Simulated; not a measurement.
# Te8Os4, PBEsol: a self-consistent calculation at fixed positions

Program: an electronic-structure code (development build), plane waves with its own PAW datasets. The cell is a slab in vacuum. It was generated, and needn't be a real material.

## Input

Lengths are in Å, energies in eV and positions fractional. Keys for the starting density, mixing and convergence are left out.

```yaml
crystal:
  lattice:
    - [6.577539, 0.0, 0.0]
    - [-0.045469, -6.516859, 0.0]
    - [0.0, 0.0, 14.432849]
  atoms:
    - { symbol: Te, position: [0.409474, 0.369029, 0.202269] }
    - { symbol: Te, position: [0.144791, 0.87115, 0.301489] }
    - { symbol: Te, position: [0.869519, 0.608869, 0.078321] }
    - { symbol: Te, position: [0.616681, 0.103741, 0.415833] }
    - { symbol: Te, position: [0.613037, 0.618586, 0.297901] }
    - { symbol: Te, position: [0.896899, 0.122165, 0.205926] }
    - { symbol: Te, position: [0.107454, 0.374579, 0.417285] }
    - { symbol: Te, position: [0.382352, 0.851965, 0.077385] }
    - { symbol: Os, position: [0.991364, 0.978902, 0.017381] }
    - { symbol: Os, position: [0.529783, 0.518565, 0.025455] }
    - { symbol: Os, position: [0.498611, 0.997376, 0.248299] }
    - { symbol: Os, position: [0.999983, 0.492435, 0.254832] }
kpoints:
  mp_grid: { grid: [3, 3, 1], shift: [0.0, 0.0, 0.0] }
magnetization:
  spin_polarized: false
scf:
  occupations: { method: fermi_dirac }
  lower_state_search: "off"
hamiltonian:
  pseudopotentials: { kind: paw }
  xc: pbesol
basis:
  ecutwfc: 420
```

## Result

- Free energy: -100203.7163 eV per cell, -8350.3097 eV per atom (its zero depends on the PAW datasets)
- Energy extrapolated to zero smearing: -100203.5224 eV per cell
- Valence electrons: 192
- k-points at the start of the run: 5
- Spin: not polarised

Electrons near each atom are the smooth valence density's integral over a sphere (radii in Å: Te 1.40, Os 1.40). The spheres may overlap, only waves up to 11 Å⁻¹ are summed, and the values aren't ionic charges.

| Atom | Electrons |
|---|---|
| Te 1 | 14.23 |
| Te 2 | 14.18 |
| Te 3 | 14.20 |
| Te 4 | 13.98 |
| Te 5 | 14.23 |
| Te 6 | 14.13 |
| Te 7 | 13.99 |
| Te 8 | 14.11 |
| Os 9 | 14.43 |
| Os 10 | 14.77 |
| Os 11 | 14.94 |
| Os 12 | 14.83 |

Long-wave Fourier components of the smooth valence density, as its integral over the cell times exp(-iG·r), in electrons:

| h k l | d, Å | Re | Im |
|---|---|---|---|
| 0 0 1 | 14.433 | 30.3 | -125 |
| 0 0 2 | 7.216 | -17.9 | -4.96 |
| 1 0 0 | 6.577 | -2.71 | 3.72 |
| 0 1 0 | 6.517 | -1.27 | 4.40 |
| 1 0 1 | 5.985 | -1.12 | 7.55 |
| 1 0 -1 | 5.985 | -1.81 | 1.08 |
| 0 1 1 | 5.939 | -2.82 | 26.1 |
| 0 1 -1 | 5.939 | -2.29 | 23.6 |
| 1 0 2 | 4.861 | 4.87 | 6.86 |
| 1 0 -2 | 4.861 | -0.12 | 0.82 |
| 0 1 2 | 4.837 | 9.84 | 9.32 |
| 0 1 -2 | 4.837 | -10.6 | 2.85 |
| 0 0 3 | 4.811 | 27.7 | -4.12 |
| 1 -1 0 | 4.646 | -2.51 | -0.65 |

This state isn't known to be the ground state.
